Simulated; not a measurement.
# P6Zn6Pr2, PBE: a self-consistent calculation at fixed positions

Program: an electronic-structure code (development build), plane waves with its own PAW datasets. The cell matches entry 1521672 of the Crystallography Open Database, at 0.972 times its volume per atom.

## Input

Lengths are in Å, energies in eV and positions fractional. Keys for the starting density, mixing and convergence are left out.

```yaml
crystal:
  lattice:
    - [1.999827, 3.463802, 0.0]
    - [-1.999827, 3.463802, 0.0]
    - [0.0, 0.0, 19.752626]
  atoms:
    - { symbol: P, position: [0.3333, 0.3334, 0.587] }
    - { symbol: P, position: [0.6666, 0.6667, 0.087] }
    - { symbol: P, position: [0.3333, 0.3334, 0.913] }
    - { symbol: P, position: [0.6667, 0.6667, 0.413] }
    - { symbol: Zn, position: [0.3333, 0.3334, 0.1312] }
    - { symbol: Zn, position: [0.6666, 0.6667, 0.6312] }
    - { symbol: Zn, position: [0.3333, 0.3334, 0.3688] }
    - { symbol: Zn, position: [0.6667, 0.6667, 0.8688] }
    - { symbol: Zn, position: [0.3333, 0.3334, 0.75] }
    - { symbol: Zn, position: [0.6666, 0.6667, 0.25] }
    - { symbol: P, position: [0.3333, 0.3334, 0.25] }
    - { symbol: P, position: [0.6666, 0.6667, 0.75] }
    - { symbol: Pr, position: [0.0, 0.0, 0.0] }
    - { symbol: Pr, position: [0.0, 0.0, 0.5] }
kpoints:
  mp_grid: { grid: [5, 5, 1], shift: [0.0, 0.0, 0.0] }
magnetization:
  spin_polarized: false
scf:
  occupations: { method: fermi_dirac }
  lower_state_search: "off"
hamiltonian:
  pseudopotentials: { kind: paw }
  xc: pbe
basis:
  ecutwfc: 420
```

## Result

- Free energy: -38324.9755 eV per cell, -2737.4983 eV per atom (its zero depends on the PAW datasets)
- Energy extrapolated to zero smearing: -38324.5325 eV per cell
- Valence electrons: 128
- k-points at the start of the run: 13
- Spin: not polarised

Electrons near each atom are the smooth valence density's integral over a sphere (radii in Å: P 1.39, Zn 1.40, Pr 1.40). The spheres may overlap, only waves up to 11 Å⁻¹ are summed, and the values aren't ionic charges.

| Atom | Electrons |
|---|---|
| P 1 | 4.66 |
| P 2 | 4.66 |
| P 3 | 4.66 |
| P 4 | 4.66 |
| Zn 5 | 11.35 |
| Zn 6 | 11.35 |
| Zn 7 | 11.35 |
| Zn 8 | 11.35 |
| Zn 9 | 11.45 |
| Zn 10 | 11.45 |
| P 11 | 4.78 |
| P 12 | 4.78 |
| Pr 13 | 10.47 |
| Pr 14 | 10.47 |

Long-wave Fourier components of the smooth valence density, as its integral over the cell times exp(-iG·r), in electrons:

| h k l | d, Å | Re | Im |
|---|---|---|---|
| 0 0 2 | 9.876 | -3.68 | 0.00 |
| 0 0 4 | 4.938 | -2.61 | 0.00 |
| 1 1 0 | 3.464 | -20.8 | 0.00 |
| 1 0 0 | 3.464 | -20.9 | -0.01 |
| 0 1 0 | 3.464 | -20.9 | 0.01 |
| 1 1 1 | 3.412 | 7.12 | 0.00 |
| 1 1 -1 | 3.412 | -7.12 | 0.00 |
| 1 0 1 | 3.412 | -7.12 | 0.00 |
| 1 0 -1 | 3.412 | 7.13 | 0.00 |
| 0 1 1 | 3.412 | -7.12 | 0.00 |
| 0 1 -1 | 3.412 | 7.12 | 0.00 |
| 0 0 6 | 3.292 | -9.91 | 0.00 |
| 1 1 2 | 3.269 | 22.7 | -0.01 |
| 1 1 -2 | 3.269 | 22.7 | 0.01 |

This state isn't known to be the ground state.
